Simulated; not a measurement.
# O4Cl2Cd2Bi2, PBE: a self-consistent calculation at fixed positions

Program: an electronic-structure code (development build), plane waves with its own PAW datasets. The cell is strained, with displaced atoms. It was generated, and needn't be a real material.

## Input

Lengths are in Å, energies in eV and positions fractional. Keys for the starting density, mixing and convergence are left out.

```yaml
crystal:
  lattice:
    - [7.493104, -0.00983, 0.001369]
    - [-0.005363, 4.093724, 0.00613]
    - [-1.194875, 0.010361, 5.86916]
  atoms:
    - { symbol: O, position: [0.866934, 0.294562, 0.54268] }
    - { symbol: O, position: [0.125321, 0.741806, 0.482125] }
    - { symbol: O, position: [0.401935, 0.344212, 0.555482] }
    - { symbol: O, position: [0.606948, 0.755484, 0.445884] }
    - { symbol: Cl, position: [0.813624, 0.754099, 0.99789] }
    - { symbol: Cl, position: [0.19377, 0.287329, 0.005963] }
    - { symbol: Cd, position: [0.926276, 0.738208, 0.635552] }
    - { symbol: Cd, position: [0.092379, 0.222592, 0.319124] }
    - { symbol: Bi, position: [0.604009, 0.198552, 0.286462] }
    - { symbol: Bi, position: [0.364348, 0.83006, 0.748259] }
kpoints:
  mp_grid: { grid: [3, 5, 3], shift: [0.0, 0.0, 0.0] }
magnetization:
  spin_polarized: false
scf:
  occupations: { method: gaussian, width: 0.1545 }
  lower_state_search: "off"
hamiltonian:
  pseudopotentials: { kind: paw }
  xc: pbe
basis:
  ecutwfc: 420
```

## Result

- Free energy: -45728.5452 eV per cell, -4572.8545 eV per atom (its zero depends on the PAW datasets)
- Energy extrapolated to zero smearing: -45728.5452 eV per cell
- Valence electrons: 108
- k-points at the start of the run: 23
- Spin: not polarised

Electrons near each atom are the smooth valence density's integral over a sphere (radii in Å: O 0.95, Cl 1.28, Cd 1.40, Bi 1.40). The spheres may overlap, only waves up to 11 Å⁻¹ are summed, and the values aren't ionic charges.

| Atom | Electrons |
|---|---|
| O 1 | 5.67 |
| O 2 | 5.73 |
| O 3 | 5.52 |
| O 4 | 5.62 |
| Cl 5 | 6.23 |
| Cl 6 | 6.39 |
| Cd 7 | 19.33 |
| Cd 8 | 18.90 |
| Bi 9 | 12.75 |
| Bi 10 | 12.61 |

Long-wave Fourier components of the smooth valence density, as its integral over the cell times exp(-iG·r), in electrons:

| h k l | d, Å | Re | Im |
|---|---|---|---|
| 1 0 0 | 7.343 | 16.2 | -3.26 |
| 0 0 1 | 5.869 | -32.0 | -1.64 |
| 1 0 -1 | 5.108 | -10.5 | -3.24 |
| 1 0 1 | 4.195 | -7.75 | -2.41 |
| 0 1 0 | 4.094 | 4.17 | 0.65 |
| 2 0 0 | 3.671 | 12.0 | -1.37 |
| 1 -1 0 | 3.579 | 6.38 | -4.19 |
| 1 1 0 | 3.573 | -13.0 | 1.13 |
| 2 0 -1 | 3.436 | 26.4 | 2.41 |
| 0 1 1 | 3.362 | -32.7 | -5.43 |
| 0 1 -1 | 3.353 | 36.8 | 0.02 |
| 1 -1 -1 | 3.201 | -12.1 | 11.4 |
| 1 1 -1 | 3.188 | 3.21 | -4.96 |
| 0 0 2 | 2.935 | -3.07 | -1.35 |

This state isn't known to be the ground state.
